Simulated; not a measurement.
# Rh2O6, LDA with spin-orbit coupling: a self-consistent calculation at fixed positions

Program: an electronic-structure code (development build), plane waves with its own PAW datasets. The cell is a known structure type with other elements put in, at an estimated volume. It was generated, and needn't be a real material.

## Input

Lengths are in Å, energies in eV and positions fractional. Keys for the starting density, mixing and convergence are left out.

```yaml
crystal:
  lattice:
    - [1.720452, 2.979908, 0.0]
    - [-1.720452, 2.979908, 0.0]
    - [0.0, 0.0, 6.100388]
  atoms:
    - { symbol: Rh, position: [0.33333, 0.33334, 0.25], spin: 1, spin_axis: [0.0, 0.0, 1.0] }
    - { symbol: Rh, position: [0.66666, 0.66667, 0.75], spin: 1, spin_axis: [0.0, 0.0, 1.0] }
    - { symbol: O, position: [0.0, 0.0, 0.25] }
    - { symbol: O, position: [0.0, 0.0, 0.75] }
    - { symbol: O, position: [0.33333, 0.33334, 0.57] }
    - { symbol: O, position: [0.66666, 0.66667, 0.07] }
    - { symbol: O, position: [0.33333, 0.33334, 0.93] }
    - { symbol: O, position: [0.66667, 0.66667, 0.43] }
kpoints:
  mp_grid: { grid: [6, 6, 3], shift: [0.0, 0.0, 0.0] }
magnetization:
  noncollinear: true
  spin_orbit: true
scf:
  occupations: { method: fermi_dirac, width: 0.048 }
hamiltonian:
  pseudopotentials: { kind: paw_fr }
  xc: lda
basis:
  ecutwfc: 420
```

## Result

- Free energy: -15873.6722 eV per cell, -1984.2090 eV per atom (its zero depends on the PAW datasets)
- Energy extrapolated to zero smearing: -15873.6479 eV per cell
- Valence electrons: 70
- k-points at the start of the run: 14
- Spin: spinor wavefunctions, with every site's spin moment under 0.01 μB

Electrons near each atom are the smooth valence density's integral over a sphere (radii in Å: Rh 1.40, O 0.95). The spheres may overlap, only waves up to 11 Å⁻¹ are summed, and the values aren't ionic charges.

| Atom | Electrons |
|---|---|
| Rh 1 | 16.95 |
| Rh 2 | 16.95 |
| O 3 | 5.64 |
| O 4 | 5.64 |
| O 5 | 5.56 |
| O 6 | 5.56 |
| O 7 | 5.56 |
| O 8 | 5.56 |

Long-wave Fourier components of the smooth valence density, as its integral over the cell times exp(-iG·r), in electrons:

| h k l | d, Å | Re | Im |
|---|---|---|---|
| 0 0 2 | 3.050 | -18.6 | 0.00 |
| 0 1 0 | 2.980 | -10.3 | 0.00 |
| 1 0 0 | 2.980 | -10.3 | 0.00 |
| 1 1 0 | 2.980 | -10.3 | 0.00 |
| 0 1 1 | 2.678 | -10.5 | 0.00 |
| 0 1 -1 | 2.678 | 10.5 | 0.00 |
| 1 0 1 | 2.678 | -10.5 | 0.00 |
| 1 0 -1 | 2.678 | 10.5 | 0.00 |
| 1 1 1 | 2.678 | 10.5 | 0.00 |
| 1 1 -1 | 2.678 | -10.5 | 0.00 |
| 0 1 2 | 2.131 | -3.17 | 0.00 |
| 0 1 -2 | 2.131 | -3.17 | 0.00 |
| 1 0 2 | 2.131 | -3.17 | 0.00 |
| 1 0 -2 | 2.131 | -3.17 | 0.00 |

This state isn't known to be the ground state.
